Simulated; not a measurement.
# Cu3PdCo8, a composed functional +U: a self-consistent calculation at fixed positions

Program: an electronic-structure code (development build), plane waves with its own PAW datasets. The cell is a crystal's, with a point defect. It was generated, and needn't be a real material.

## Input

Lengths are in Å, energies in eV and positions fractional. Keys for the starting density, mixing and convergence are left out.

```yaml
crystal:
  lattice:
    - [-4.137481, 2.407352, 0.007948]
    - [-0.002158, 2.431099, 8.358885]
    - [4.142581, 2.416107, 0.003268]
  atoms:
    - { symbol: Cu, position: [0.866058, 0.26008, 0.865705] }
    - { symbol: Cu, position: [0.111673, 0.745794, 0.115778] }
    - { symbol: Pd, position: [0.881998, 0.239507, 0.390229] }
    - { symbol: Cu, position: [0.637585, 0.745598, 0.144809] }
    - { symbol: Co, position: [0.58911, 0.824739, 0.585934] }
    - { symbol: Co, position: [0.397844, 0.180371, 0.399309] }
    - { symbol: Co, position: [0.166196, 0.683335, 0.661701] }
    - { symbol: Co, position: [0.323059, 0.324918, 0.828147] }
    - { symbol: Co, position: [0.82706, 0.00512, 0.152705] }
    - { symbol: Co, position: [0.167953, 0.997326, 0.85326] }
    - { symbol: Co, position: [0.921794, 0.501117, 0.085722] }
    - { symbol: Co, position: [0.586187, 0.506379, 0.413475] }
kpoints:
  mp_grid: { grid: [5, 2, 5], shift: [0.5, 0.0, 0.5] }
magnetization:
  spin_polarized: false
scf:
  occupations: { method: fermi_dirac }
  lower_state_search: "off"
hamiltonian:
  pseudopotentials: { kind: paw }
  xc: { exchange: { b88: 0.61, rpw86: 0.39 }, correlation: lyp }
  hubbard:
    projectors: all-electron-ortho-atomic
    sites: [{ species: Co, l: d, u_eff: 2.7 }]
basis:
  ecutwfc: 420
```

## Result

- Free energy: -68030.3598 eV per cell, -5669.1967 eV per atom (its zero depends on the PAW datasets)
- Energy extrapolated to zero smearing: -68029.9566 eV per cell
- Valence electrons: 211
- k-points at the start of the run: 26
- Spin: not polarised

Electrons near each atom are the smooth valence density's integral over a sphere (radii in Å: Cu 1.40, Pd 1.40, Co 1.39). The spheres may overlap, only waves up to 11 Å⁻¹ are summed, and the values aren't ionic charges.

| Atom | Electrons |
|---|---|
| Cu 1 | 19.18 |
| Cu 2 | 19.05 |
| Pd 3 | 17.79 |
| Cu 4 | 19.02 |
| Co 5 | 16.47 |
| Co 6 | 16.59 |
| Co 7 | 16.49 |
| Co 8 | 16.57 |
| Co 9 | 16.49 |
| Co 10 | 16.49 |
| Co 11 | 16.46 |
| Co 12 | 16.47 |

Eigenvalues of the Hubbard occupation matrices (for one spin):

- Co 5 3d: 0.60 0.66 0.91 0.92 0.92
- Co 6 3d: 0.59 0.68 0.90 0.91 0.92
- Co 7 3d: 0.60 0.68 0.90 0.91 0.92
- Co 8 3d: 0.61 0.66 0.90 0.91 0.92
- Co 9 3d: 0.60 0.62 0.92 0.93 0.93
- Co 10 3d: 0.57 0.65 0.91 0.93 0.94
- Co 11 3d: 0.60 0.71 0.87 0.91 0.92
- Co 12 3d: 0.62 0.77 0.80 0.90 0.92

Long-wave Fourier components of the smooth valence density, as its integral over the cell times exp(-iG·r), in electrons:

| h k l | d, Å | Re | Im |
|---|---|---|---|
| 0 1 0 | 8.353 | -0.77 | 2.07 |
| 0 2 0 | 4.177 | -41.4 | -1.87 |
| 1 0 -1 | 4.140 | 4.14 | -2.13 |
| 0 1 1 | 4.051 | 17.0 | 11.0 |
| 1 1 0 | 4.045 | 8.18 | -11.4 |
| 0 0 1 | 4.044 | 14.4 | -11.8 |
| 1 0 0 | 4.036 | 14.4 | 11.6 |
| 1 1 -1 | 3.711 | -2.98 | -2.65 |
| 1 -1 -1 | 3.708 | -3.41 | 2.45 |
| 0 2 1 | 3.344 | -8.87 | 2.58 |
| 1 2 0 | 3.342 | -4.57 | -2.58 |
| 0 1 -1 | 3.333 | -8.18 | 4.69 |
| 1 -1 0 | 3.328 | -1.95 | 3.84 |
| 1 2 -1 | 2.942 | 0.09 | 3.01 |

This state isn't known to be the ground state.
